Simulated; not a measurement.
# SnRb2I6, r2SCAN: a self-consistent calculation at fixed positions

Program: an electronic-structure code (development build), plane waves with its own PAW datasets. The cell matches entry 1010052 of the Crystallography Open Database, at 1.000 times its volume per atom.

## Input

Lengths are in Å, energies in eV and positions fractional. Keys for the starting density, mixing and convergence are left out.

```yaml
crystal:
  lattice:
    - [0.0, 5.800282, 5.800282]
    - [5.800282, 0.0, 5.800282]
    - [5.800282, 5.800282, 0.0]
  atoms:
    - { symbol: Sn, position: [0.0, 0.0, 0.0] }
    - { symbol: Rb, position: [0.25, 0.25, 0.25] }
    - { symbol: Rb, position: [0.75, 0.75, 0.75] }
    - { symbol: I, position: [0.755, 0.245, 0.245] }
    - { symbol: I, position: [0.245, 0.755, 0.245] }
    - { symbol: I, position: [0.245, 0.755, 0.755] }
    - { symbol: I, position: [0.755, 0.245, 0.755] }
    - { symbol: I, position: [0.245, 0.245, 0.755] }
    - { symbol: I, position: [0.755, 0.755, 0.245] }
kpoints:
  mp_grid: { grid: [3, 3, 3], shift: [0.0, 0.0, 0.0] }
magnetization:
  spin_polarized: false
scf:
  occupations: { method: gaussian, width: 0.0264 }
  lower_state_search: "off"
hamiltonian:
  pseudopotentials: { kind: paw }
  xc: r2scan
basis:
  ecutwfc: 500
```

## Result

- Free energy: -57771.8282 eV per cell, -6419.0920 eV per atom (its zero depends on the PAW datasets)
- Energy extrapolated to zero smearing: -57771.8282 eV per cell
- Valence electrons: 134
- k-points at the start of the run: 4
- Spin: not polarised

Electrons near each atom are the smooth valence density's integral over a sphere (radii in Å: Sn 1.40, Rb 1.40, I 1.40). The spheres may overlap, only waves up to 11 Å⁻¹ are summed, and the values aren't ionic charges.

| Atom | Electrons |
|---|---|
| Sn 1 | 12.11 |
| Rb 2 | 7.44 |
| Rb 3 | 7.44 |
| I 4 | 15.12 |
| I 5 | 15.12 |
| I 6 | 15.12 |
| I 7 | 15.12 |
| I 8 | 15.12 |
| I 9 | 15.12 |

Long-wave Fourier components of the smooth valence density, as its integral over the cell times exp(-iG·r), in electrons:

| h k l | d, Å | Re | Im |
|---|---|---|---|
| 0 0 1 | 6.698 | 15.0 | 0.00 |
| 0 1 0 | 6.698 | 15.0 | 0.00 |
| 1 0 0 | 6.698 | 15.0 | 0.00 |
| 1 1 1 | 6.698 | 15.0 | 0.00 |
| 0 1 1 | 5.800 | 26.9 | 0.00 |
| 1 0 1 | 5.800 | 26.9 | 0.00 |
| 1 1 0 | 5.800 | 26.9 | 0.00 |
| 0 1 -1 | 4.101 | -4.05 | 0.00 |
| 1 0 -1 | 4.101 | -4.05 | 0.00 |
| 1 1 2 | 4.101 | -4.05 | 0.00 |
| 1 2 1 | 4.101 | -4.05 | 0.00 |
| 1 -1 0 | 4.101 | -4.05 | 0.00 |
| 2 1 1 | 4.101 | -4.05 | 0.00 |
| 0 1 2 | 3.498 | 8.35 | 0.00 |

This state isn't known to be the ground state.
